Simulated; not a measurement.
# Be4Au3, r2SCAN: a self-consistent calculation at fixed positions

Program: an electronic-structure code (development build), plane waves with its own PAW datasets. The cell is a crystal's, with a point defect. It was generated, and needn't be a real material.

## Input

Lengths are in Å, energies in eV and positions fractional. Keys for the starting density, mixing and convergence are left out.

```yaml
crystal:
  lattice:
    - [-2.323001, 0.05279, 2.420061]
    - [2.337457, -4.720008, 2.328937]
    - [2.211494, 4.699625, 2.414133]
  atoms:
    - { symbol: Be, position: [0.995933, 0.003667, 0.00789] }
    - { symbol: Be, position: [0.001144, 0.497179, 0.500481] }
    - { symbol: Be, position: [0.514125, 0.012203, 0.507354] }
    - { symbol: Be, position: [0.504352, 0.493298, 0.00417] }
    - { symbol: Au, position: [0.994113, 0.118161, 0.373198] }
    - { symbol: Au, position: [0.501571, 0.124085, 0.868188] }
    - { symbol: Au, position: [0.506594, 0.634025, 0.376478] }
kpoints:
  mp_grid: { grid: [5, 4, 4], shift: [0.0, 0.5, 0.0] }
magnetization:
  spin_polarized: false
scf:
  occupations: { method: fermi_dirac }
  lower_state_search: "off"
hamiltonian:
  pseudopotentials: { kind: paw }
  xc: r2scan
basis:
  ecutwfc: 500
```

## Result

- Free energy: -39856.9552 eV per cell, -5693.8507 eV per atom (its zero depends on the PAW datasets)
- Energy extrapolated to zero smearing: -39856.9269 eV per cell
- Valence electrons: 65
- k-points at the start of the run: 40
- Spin: not polarised

Electrons near each atom are the smooth valence density's integral over a sphere (radii in Å: Be 1.31, Au 1.40). The spheres may overlap, only waves up to 11 Å⁻¹ are summed, and the values aren't ionic charges.

| Atom | Electrons |
|---|---|
| Be 1 | 3.10 |
| Be 2 | 2.85 |
| Be 3 | 4.16 |
| Be 4 | 2.59 |
| Au 5 | 18.39 |
| Au 6 | 18.38 |
| Au 7 | 18.32 |

Long-wave Fourier components of the smooth valence density, as its integral over the cell times exp(-iG·r), in electrons:

| h k l | d, Å | Re | Im |
|---|---|---|---|
| 0 1 0 | 5.404 | 12.7 | -10.5 |
| 0 0 1 | 5.368 | -12.0 | -11.0 |
| 0 1 -1 | 4.708 | -1.79 | -15.5 |
| 1 0 0 | 3.350 | -12.8 | 1.24 |
| 0 1 1 | 3.283 | 12.6 | -0.84 |
| 1 0 1 | 2.911 | -6.88 | -9.25 |
| 1 1 0 | 2.868 | 7.72 | -7.92 |
| 0 2 -1 | 2.840 | 7.72 | 8.01 |
| 1 -1 0 | 2.828 | 7.55 | 8.10 |
| 0 1 -2 | 2.824 | -7.89 | -7.67 |
| 1 0 -1 | 2.778 | -7.67 | 7.71 |
| 1 -1 1 | 2.772 | 2.20 | -32.6 |
| 0 2 0 | 2.702 | 1.40 | -31.5 |
| 1 1 -1 | 2.690 | 2.25 | 31.4 |

This state isn't known to be the ground state.
